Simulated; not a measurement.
# La2Os4, PBE +U: a self-consistent calculation at fixed positions

Program: an electronic-structure code (development build), plane waves with its own PAW datasets. The cell matches entry 1537657 of the Crystallography Open Database, at 1.002 times its volume per atom.

## Input

Lengths are in Å, energies in eV and positions fractional. Keys for the starting density, mixing and convergence are left out.

```yaml
crystal:
  lattice:
    - [0.0, 3.874139, 3.874139]
    - [3.874139, 0.0, 3.874139]
    - [3.874139, 3.874139, 0.0]
  atoms:
    - { symbol: La, position: [0.0, 0.0, 0.0] }
    - { symbol: La, position: [0.25, 0.25, 0.25] }
    - { symbol: Os, position: [0.625, 0.625, 0.625] }
    - { symbol: Os, position: [0.125, 0.625, 0.625] }
    - { symbol: Os, position: [0.625, 0.625, 0.125] }
    - { symbol: Os, position: [0.625, 0.125, 0.625] }
kpoints:
  mp_grid: { grid: [4, 4, 4], shift: [0.0, 0.0, 0.0] }
magnetization:
  spin_polarized: false
scf:
  occupations: { method: fermi_dirac }
  lower_state_search: "off"
hamiltonian:
  pseudopotentials: { kind: paw }
  xc: pbe
  hubbard:
    projectors: all-electron-ortho-atomic
    sites: [{ species: La, l: d, u_eff: 7.53 }]
basis:
  ecutwfc: 420
```

## Result

- Free energy: -58025.4433 eV per cell, -9670.9072 eV per atom (its zero depends on the PAW datasets)
- Energy extrapolated to zero smearing: -58025.3350 eV per cell
- Valence electrons: 86
- k-points at the start of the run: 8
- Spin: not polarised

Electrons near each atom are the smooth valence density's integral over a sphere (radii in Å: La 1.40, Os 1.40). The spheres may overlap, only waves up to 11 Å⁻¹ are summed, and the values aren't ionic charges.

| Atom | Electrons |
|---|---|
| La 1 | 8.31 |
| La 2 | 8.31 |
| Os 3 | 14.98 |
| Os 4 | 14.98 |
| Os 5 | 14.98 |
| Os 6 | 14.98 |

Eigenvalues of the Hubbard occupation matrices (for one spin):

- La 1 5d: 0.17 0.17 0.17 0.22 0.22
- La 2 5d: 0.17 0.17 0.17 0.22 0.22

Long-wave Fourier components of the smooth valence density, as its integral over the cell times exp(-iG·r), in electrons:

| h k l | d, Å | Re | Im |
|---|---|---|---|
| 0 0 1 | 4.473 | -10.7 | 10.7 |
| 0 1 0 | 4.473 | -10.7 | 10.7 |
| 1 0 0 | 4.473 | -10.7 | 10.7 |
| 1 1 1 | 4.473 | -10.7 | -10.7 |
| 1 2 1 | 2.739 | 6.62 | 0.00 |
| 2 1 1 | 2.739 | 6.62 | 0.00 |
| 0 1 -1 | 2.739 | 6.62 | 0.00 |
| 1 0 -1 | 2.739 | 6.62 | 0.00 |
| 1 1 2 | 2.739 | 6.62 | 0.00 |
| 1 -1 0 | 2.739 | 6.62 | 0.00 |
| 0 1 2 | 2.336 | 11.8 | 11.8 |
| 0 2 1 | 2.336 | 11.8 | 11.8 |
| 1 0 2 | 2.336 | 11.8 | 11.8 |
| 1 1 -1 | 2.336 | 11.8 | -11.8 |

This state isn't known to be the ground state.
